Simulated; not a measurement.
# Ni7Li4Sn4, PBE: a self-consistent calculation at fixed positions

Program: an electronic-structure code (development build), plane waves with its own PAW datasets. The system is an isolated atom, molecule or cluster in a periodic box.

## Input

Lengths are in Å, energies in eV and positions fractional. Keys for the starting density, mixing and convergence are left out.

```yaml
crystal:
  lattice:
    - [17.125121, 0.0, 0.0]
    - [0.0, 17.384498, 0.0]
    - [0.0, 0.0, 16.803984]
  atoms:
    - { symbol: Ni, position: [0.347467908, 0.47011591, 0.572594787] }
    - { symbol: Ni, position: [0.575753922, 0.435546183, 0.6396719] }
    - { symbol: Ni, position: [0.495547759, 0.342283673, 0.431403031] }
    - { symbol: Li, position: [0.461027119, 0.37464495, 0.570167093] }
    - { symbol: Ni, position: [0.499042429, 0.657716327, 0.57706617] }
    - { symbol: Ni, position: [0.418432196, 0.561279367, 0.359528678] }
    - { symbol: Li, position: [0.380606318, 0.595514883, 0.500619288] }
    - { symbol: Ni, position: [0.652532092, 0.527373713, 0.423503337] }
    - { symbol: Li, position: [0.615295383, 0.561636042, 0.566717198] }
    - { symbol: Ni, position: [0.500564918, 0.500321886, 0.496729448] }
    - { symbol: Li, position: [0.534340421, 0.464509871, 0.354108285] }
    - { symbol: Sn, position: [0.460932137, 0.534174665, 0.645891715] }
    - { symbol: Sn, position: [0.383208884, 0.438627826, 0.433422369] }
    - { symbol: Sn, position: [0.618130382, 0.40835067, 0.497337218] }
    - { symbol: Sn, position: [0.534826185, 0.625923461, 0.426813523] }
kpoints:
  mp_grid: { grid: [1, 1, 1], shift: [0.0, 0.0, 0.0] }
magnetization:
  spin_polarized: false
scf:
  occupations: { method: cold, width: 0.0188 }
  lower_state_search: "off"
hamiltonian:
  pseudopotentials: { kind: paw }
  xc: pbe
basis:
  ecutwfc: 420
```

## Result

- Free energy: -65782.9312 eV per cell, -4385.5287 eV per atom (its zero depends on the PAW datasets)
- Energy extrapolated to zero smearing: -65782.9312 eV per cell
- Valence electrons: 194
- k-points at the start of the run: 1
- Spin: not polarised

Electrons near each atom are the smooth valence density's integral over a sphere (radii in Å: Ni 1.38, Li 1.40, Sn 1.40). The spheres may overlap, only waves up to 11 Å⁻¹ are summed, and the values aren't ionic charges.

| Atom | Electrons |
|---|---|
| Ni 1 | 17.38 |
| Ni 2 | 17.32 |
| Ni 3 | 17.32 |
| Li 4 | 2.77 |
| Ni 5 | 17.31 |
| Ni 6 | 17.36 |
| Li 7 | 2.72 |
| Ni 8 | 17.34 |
| Li 9 | 2.75 |
| Ni 10 | 17.75 |
| Li 11 | 2.72 |
| Sn 12 | 12.32 |
| Sn 13 | 12.40 |
| Sn 14 | 12.36 |
| Sn 15 | 12.31 |

Long-wave Fourier components of the smooth valence density, as its integral over the cell times exp(-iG·r), in electrons:

| h k l | d, Å | Re | Im |
|---|---|---|---|
| 0 1 0 | 17.384 | -163 | -0.50 |
| 1 0 0 | 17.125 | -162 | -1.53 |
| 0 0 1 | 16.804 | -161 | -0.86 |
| 1 1 0 | 12.200 | 135 | 0.54 |
| 1 -1 0 | 12.200 | 132 | 4.42 |
| 0 1 1 | 12.082 | 134 | 1.85 |
| 0 1 -1 | 12.082 | 134 | 2.45 |
| 1 0 1 | 11.994 | 135 | -0.72 |
| 1 0 -1 | 11.994 | 134 | 0.51 |
| 1 1 1 | 9.872 | -108 | 3.30 |
| 1 1 -1 | 9.872 | -110 | -4.54 |
| 1 -1 1 | 9.872 | -112 | -1.86 |
| 1 -1 -1 | 9.872 | -107 | -0.42 |
| 0 2 0 | 8.692 | 92.0 | 3.00 |

This state isn't known to be the ground state.
